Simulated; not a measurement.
# Pd4B2Be2Li2P2, a composed functional: a self-consistent calculation at fixed positions

Program: an electronic-structure code (development build), plane waves with its own PAW datasets. The cell is a stack of two films. It was generated, and needn't be a real material.

## Input

Lengths are in Å, energies in eV and positions fractional. Keys for the starting density, mixing and convergence are left out.

```yaml
crystal:
  lattice:
    - [4.989512, 0.042318, 0.011401]
    - [0.048152, 5.81247, 0.097343]
    - [0.01473, 0.110533, 6.581183]
  atoms:
    - { symbol: Pd, position: [0.258907, 0.648165, 0.318534] }
    - { symbol: Pd, position: [0.765622, 0.941864, 0.333435] }
    - { symbol: Pd, position: [0.777358, 0.466602, 0.119438] }
    - { symbol: Pd, position: [0.290423, 0.137016, 0.104359] }
    - { symbol: B, position: [0.038394, 0.306062, 0.31669] }
    - { symbol: B, position: [0.547188, 0.808796, 0.115559] }
    - { symbol: Be, position: [0.659357, 0.194758, 0.574028] }
    - { symbol: Be, position: [0.143548, 0.195877, 0.564202] }
    - { symbol: Li, position: [0.896464, 0.861103, 0.809315] }
    - { symbol: Li, position: [0.400715, 0.56739, 0.791444] }
    - { symbol: P, position: [0.889988, 0.422567, 0.803328] }
    - { symbol: P, position: [0.386274, 0.976729, 0.805433] }
kpoints:
  mp_grid: { grid: [4, 3, 3], shift: [0.5, 0.0, 0.5] }
magnetization:
  spin_polarized: false
scf:
  occupations: { method: fermi_dirac }
  lower_state_search: "off"
hamiltonian:
  pseudopotentials: { kind: paw }
  xc:
    exchange: { pbe: { weight: 1.0, kappa: 0.856, mu: 0.2513 } }
    correlation: pbe
total_charge: 1
basis:
  ecutwfc: 420
```

## Result

- Free energy: -30434.0690 eV per cell, -2536.1724 eV per atom (its zero depends on the PAW datasets)
- Energy extrapolated to zero smearing: -30433.9796 eV per cell
- Valence electrons: 97
- k-points at the start of the run: 18
- Spin: not polarised

Electrons near each atom are the smooth valence density's integral over a sphere (radii in Å: Pd 1.40, B 1.15, Be 1.31, Li 1.40, P 1.39). The spheres may overlap, only waves up to 11 Å⁻¹ are summed, and the values aren't ionic charges.

| Atom | Electrons |
|---|---|
| Pd 1 | 17.07 |
| Pd 2 | 17.25 |
| Pd 3 | 17.43 |
| Pd 4 | 17.30 |
| B 5 | 2.82 |
| B 6 | 2.75 |
| Be 7 | 1.71 |
| Be 8 | 1.89 |
| Li 9 | 2.69 |
| Li 10 | 2.74 |
| P 11 | 4.56 |
| P 12 | 4.60 |

Long-wave Fourier components of the smooth valence density, as its integral over the cell times exp(-iG·r), in electrons:

| h k l | d, Å | Re | Im |
|---|---|---|---|
| 0 0 1 | 6.578 | 12.3 | -40.1 |
| 0 1 0 | 5.809 | 0.90 | 2.14 |
| 1 0 0 | 4.989 | -0.38 | 0.35 |
| 0 1 1 | 4.429 | -0.64 | -13.7 |
| 0 1 -1 | 4.284 | -10.7 | -13.9 |
| 1 0 1 | 3.983 | -2.99 | -1.61 |
| 1 0 -1 | 3.967 | -3.78 | -0.63 |
| 1 1 0 | 3.816 | -6.58 | -3.81 |
| 1 -1 0 | 3.754 | -3.76 | 0.24 |
| 1 1 1 | 3.338 | -7.62 | -21.9 |
| 0 0 2 | 3.289 | -16.8 | -0.59 |
| 1 -1 -1 | 3.287 | -2.41 | -27.2 |
| 1 1 -1 | 3.266 | -15.7 | -23.9 |
| 1 -1 1 | 3.235 | 8.37 | -23.1 |

This state isn't known to be the ground state.
